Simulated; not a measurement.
# IAg2Ce, RPBE: a self-consistent calculation at fixed positions

Program: an electronic-structure code (development build), plane waves with its own PAW datasets. The cell is a known structure type with other elements put in, then strained and with its atoms displaced. It was generated, and needn't be a real material.

## Input

Lengths are in Å, energies in eV and positions fractional. Keys for the starting density, mixing and convergence are left out.

```yaml
crystal:
  lattice:
    - [-0.005189, 3.777457, 3.77251]
    - [3.700534, 0.132454, 3.634866]
    - [3.884372, 3.823652, -0.051384]
  atoms:
    - { symbol: I, position: [0.511232, 0.475424, 0.513986] }
    - { symbol: Ag, position: [0.239124, 0.259251, 0.257398] }
    - { symbol: Ag, position: [0.746675, 0.735907, 0.756852] }
    - { symbol: Ce, position: [0.006268, 0.993563, 0.979556] }
kpoints:
  mp_grid: { grid: [4, 4, 4], shift: [0.5, 0.0, 0.0] }
magnetization:
  spin_polarized: false
scf:
  occupations: { method: fermi_dirac }
  lower_state_search: "off"
hamiltonian:
  pseudopotentials: { kind: paw }
  xc: rpbe
basis:
  ecutwfc: 420
```

## Result

- Free energy: -29304.3767 eV per cell, -7326.0942 eV per atom (its zero depends on the PAW datasets)
- Energy extrapolated to zero smearing: -29304.2201 eV per cell
- Valence electrons: 67
- k-points at the start of the run: 32
- Spin: not polarised

Electrons near each atom are the smooth valence density's integral over a sphere (radii in Å: I 1.40, Ag 1.40, Ce 1.40). The spheres may overlap, only waves up to 11 Å⁻¹ are summed, and the values aren't ionic charges.

| Atom | Electrons |
|---|---|
| I 1 | 15.02 |
| Ag 2 | 18.04 |
| Ag 3 | 18.05 |
| Ce 4 | 9.28 |

Long-wave Fourier components of the smooth valence density, as its integral over the cell times exp(-iG·r), in electrons:

| h k l | d, Å | Re | Im |
|---|---|---|---|
| 0 0 1 | 4.438 | -5.71 | 2.12 |
| 1 0 0 | 4.368 | -4.91 | 0.66 |
| 1 1 1 | 4.360 | -4.15 | 1.03 |
| 0 1 0 | 4.159 | -7.84 | -1.71 |
| 0 1 1 | 3.788 | -10.9 | 2.73 |
| 1 0 1 | 3.730 | -11.1 | -1.27 |
| 1 1 0 | 3.725 | -10.8 | -0.74 |
| 1 0 -1 | 2.727 | 36.4 | 1.61 |
| 1 1 2 | 2.725 | 36.3 | -0.56 |
| 2 1 1 | 2.669 | 35.7 | 1.03 |
| 0 1 -1 | 2.604 | 34.4 | 3.15 |
| 1 -1 0 | 2.596 | 34.3 | -1.58 |
| 1 2 1 | 2.591 | 34.3 | 2.57 |
| 0 1 2 | 2.337 | -3.68 | 0.87 |

This state isn't known to be the ground state.
